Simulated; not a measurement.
# Ag2Se4Al2, PBEsol with spin-orbit coupling: a self-consistent calculation at fixed positions

Program: an electronic-structure code (development build), plane waves with its own PAW datasets. The cell is a known structure type with other elements put in, at an estimated volume, with no exact symmetry. It was generated, and needn't be a real material.

## Input

Lengths are in Å, energies in eV and positions fractional. Keys for the starting density, mixing and convergence are left out.

```yaml
crystal:
  lattice:
    - [0.03175798, 6.02283437, 0.00491158]
    - [6.01834401, 0.03175798, 0.01789088]
    - [3.00890597, 3.02286376, -5.4101568]
  atoms:
    - { symbol: Ag, position: [0.040561, 0.997161, 0.967437] }
    - { symbol: Ag, position: [0.7613, 0.236603, 0.499823] }
    - { symbol: Se, position: [0.398121, 0.396241, 0.7168] }
    - { symbol: Se, position: [0.609113, 0.12632, 0.246087] }
    - { symbol: Se, position: [0.862937, 0.828054, 0.749585] }
    - { symbol: Se, position: [0.129442, 0.637315, 0.246775] }
    - { symbol: Al, position: [0.527086, 0.506038, 0.012952] }
    - { symbol: Al, position: [0.232131, 0.700856, 0.519877] }
kpoints:
  mp_grid: { grid: [4, 4, 4], shift: [0.5, 0.5, 0.5] }
magnetization:
  noncollinear: true
  spin_orbit: true
scf:
  occupations: { method: fermi_dirac, width: 0.0144 }
hamiltonian:
  pseudopotentials: { kind: paw_fr }
  xc: pbesol
basis:
  ecutwfc: 420
```

## Result

- Free energy: -37799.2340 eV per cell, -4724.9042 eV per atom (its zero depends on the PAW datasets)
- Energy extrapolated to zero smearing: -37799.2340 eV per cell
- Valence electrons: 108
- k-points at the start of the run: 32
- Spin: spinor wavefunctions, with every site's spin moment under 0.01 μB

Electrons near each atom are the smooth valence density's integral over a sphere (radii in Å: Ag 1.40, Se 1.40, Al 1.40). The spheres may overlap, only waves up to 11 Å⁻¹ are summed, and the values aren't ionic charges.

| Atom | Electrons |
|---|---|
| Ag 1 | 18.11 |
| Ag 2 | 18.15 |
| Se 3 | 15.17 |
| Se 4 | 15.08 |
| Se 5 | 15.25 |
| Se 6 | 15.19 |
| Al 7 | 2.21 |
| Al 8 | 2.17 |

Long-wave Fourier components of the smooth valence density, as the integral over the cell of the density times exp(-iG·r), in electrons:

| h k l | d, Å | Re | Im |
|---|---|---|---|
| 0 0 1 | 5.421 | -2.64 | 3.09 |
| 0 1 0 | 5.275 | 11.9 | -10.0 |
| 1 0 0 | 5.269 | 12.3 | 11.8 |
| 1 0 1 | 5.261 | 12.2 | -14.1 |
| 0 1 1 | 5.249 | 12.3 | 15.2 |
| 1 1 1 | 4.280 | 0.81 | -4.89 |
| 1 -1 0 | 4.235 | -0.59 | -6.70 |
| 1 1 0 | 3.368 | 27.2 | 42.4 |
| 1 1 2 | 3.350 | 35.0 | -43.1 |
| 1 -1 1 | 3.342 | 26.0 | 42.5 |
| 1 -1 -1 | 3.332 | 22.9 | -54.3 |
| 0 1 -1 | 3.107 | 16.1 | 15.4 |
| 1 0 -1 | 3.101 | 14.9 | -16.2 |
| 1 0 2 | 3.097 | 12.4 | 17.0 |

This state isn't known to be the ground state.
